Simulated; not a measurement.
# VF6K2Pd, PBE: a self-consistent calculation at fixed positions

Program: an electronic-structure code (development build), plane waves with its own PAW datasets. The cell is a known structure type with other elements put in, then strained and with its atoms displaced. It was generated, and needn't be a real material.

## Input

Lengths are in Å, energies in eV and positions fractional. Keys for the starting density, mixing and convergence are left out.

```yaml
crystal:
  lattice:
    - [0.003943, 4.220879, 4.304899]
    - [4.318708, -0.030734, 4.339576]
    - [4.272396, 4.209245, 0.015577]
  atoms:
    - { symbol: V, position: [0.00241, 0.983678, 0.989101] }
    - { symbol: F, position: [0.792314, 0.196549, 0.209161] }
    - { symbol: F, position: [0.21637, 0.775874, 0.225157] }
    - { symbol: F, position: [0.228858, 0.780628, 0.790583] }
    - { symbol: F, position: [0.76301, 0.274814, 0.780994] }
    - { symbol: F, position: [0.202228, 0.233714, 0.75388] }
    - { symbol: F, position: [0.804656, 0.81339, 0.210843] }
    - { symbol: K, position: [0.234469, 0.26019, 0.250585] }
    - { symbol: K, position: [0.73624, 0.773535, 0.750691] }
    - { symbol: Pd, position: [0.534072, 0.511355, 0.47279] }
kpoints:
  mp_grid: { grid: [4, 4, 4], shift: [0.0, 0.0, 0.5] }
magnetization:
  spin_polarized: false
scf:
  occupations: { method: fermi_dirac }
  lower_state_search: "off"
hamiltonian:
  pseudopotentials: { kind: paw }
  xc: pbe
basis:
  ecutwfc: 420
```

## Result

- Free energy: -17815.9231 eV per cell, -1781.5923 eV per atom (its zero depends on the PAW datasets)
- Energy extrapolated to zero smearing: -17815.7838 eV per cell
- Valence electrons: 91
- k-points at the start of the run: 32
- Spin: not polarised

Electrons near each atom are the smooth valence density's integral over a sphere (radii in Å: V 1.40, F 0.96, K 1.40, Pd 1.40). The spheres may overlap, only waves up to 11 Å⁻¹ are summed, and the values aren't ionic charges.

| Atom | Electrons |
|---|---|
| V 1 | 14.79 |
| F 2 | 6.74 |
| F 3 | 6.71 |
| F 4 | 6.78 |
| F 5 | 6.71 |
| F 6 | 6.70 |
| F 7 | 6.87 |
| K 8 | 7.80 |
| K 9 | 7.80 |
| Pd 10 | 17.04 |

Long-wave Fourier components of the smooth valence density, as its integral over the cell times exp(-iG·r), in electrons:

| h k l | d, Å | Re | Im |
|---|---|---|---|
| 0 1 0 | 4.984 | 2.39 | 1.69 |
| 1 1 1 | 4.936 | 8.18 | 2.43 |
| 1 0 0 | 4.931 | 4.24 | 2.89 |
| 0 0 1 | 4.913 | 2.73 | -1.69 |
| 1 1 0 | 4.314 | 25.5 | -2.43 |
| 0 1 1 | 4.293 | 25.1 | 1.07 |
| 1 0 1 | 4.230 | 24.3 | -1.48 |
| 1 2 1 | 3.061 | 22.5 | -3.23 |
| 1 -1 0 | 3.028 | 20.4 | -0.34 |
| 0 1 -1 | 3.027 | 20.2 | 1.30 |
| 1 0 -1 | 3.026 | 20.6 | -1.26 |
| 2 1 1 | 3.014 | 22.6 | -1.52 |
| 1 1 2 | 2.998 | 21.5 | 4.05 |
| 1 2 0 | 2.610 | -8.35 | 8.14 |

This state isn't known to be the ground state.
